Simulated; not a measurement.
# Sc2Si2Au2, r2SCAN: a self-consistent calculation at fixed positions

Program: an electronic-structure code (development build), plane waves with its own PAW datasets. The cell is a known structure type with other elements put in, at an estimated volume. It was generated, and needn't be a real material.

## Input

Lengths are in Å, energies in eV and positions fractional. Keys for the starting density, mixing and convergence are left out.

```yaml
crystal:
  lattice:
    - [2.136796, 3.701039, 0.0]
    - [-2.136796, 3.701039, 0.0]
    - [0.0, 0.0, 6.790808]
  atoms:
    - { symbol: Sc, position: [0.0, 0.0, 0.0012] }
    - { symbol: Sc, position: [0.0, 0.0, 0.5012] }
    - { symbol: Si, position: [0.3333, 0.3334, 0.298] }
    - { symbol: Si, position: [0.6666, 0.6667, 0.798] }
    - { symbol: Au, position: [0.3333, 0.3334, 0.7] }
    - { symbol: Au, position: [0.6666, 0.6667, 0.2] }
kpoints:
  mp_grid: { grid: [5, 5, 3], shift: [0.0, 0.0, 0.0] }
magnetization:
  spin_polarized: false
scf:
  occupations: { method: fermi_dirac, width: 0.0821 }
  lower_state_search: "off"
hamiltonian:
  pseudopotentials: { kind: paw }
  xc: r2scan
basis:
  ecutwfc: 500
```

## Result

- Free energy: -31891.1809 eV per cell, -5315.1968 eV per atom (its zero depends on the PAW datasets)
- Energy extrapolated to zero smearing: -31891.1695 eV per cell
- Valence electrons: 68
- k-points at the start of the run: 24
- Spin: not polarised

Electrons near each atom are the smooth valence density's integral over a sphere (radii in Å: Sc 1.40, Si 1.40, Au 1.40). The spheres may overlap, only waves up to 11 Å⁻¹ are summed, and the values aren't ionic charges.

| Atom | Electrons |
|---|---|
| Sc 1 | 9.53 |
| Sc 2 | 9.53 |
| Si 3 | 3.49 |
| Si 4 | 3.49 |
| Au 5 | 18.14 |
| Au 6 | 18.14 |

Long-wave Fourier components of the smooth valence density, as the integral over the cell of the density times exp(-iG·r), in electrons:

| h k l | d, Å | Re | Im |
|---|---|---|---|
| 0 1 0 | 3.701 | -0.73 | 0.00 |
| 1 0 0 | 3.701 | -0.73 | 0.00 |
| 1 1 0 | 3.701 | -0.72 | 0.00 |
| 0 0 2 | 3.395 | -9.44 | -13.7 |
| 0 1 1 | 3.250 | 18.4 | 7.42 |
| 0 1 -1 | 3.250 | -18.4 | 7.43 |
| 1 0 1 | 3.250 | 18.4 | 7.43 |
| 1 0 -1 | 3.250 | -18.4 | 7.42 |
| 1 1 1 | 3.250 | -18.4 | -7.43 |
| 1 1 -1 | 3.250 | 18.4 | -7.43 |
| 0 1 2 | 2.502 | 18.8 | 5.19 |
| 0 1 -2 | 2.502 | 18.8 | -5.19 |
| 1 0 2 | 2.502 | 18.8 | 5.19 |
| 1 0 -2 | 2.502 | 18.8 | -5.19 |

This state isn't known to be the ground state.
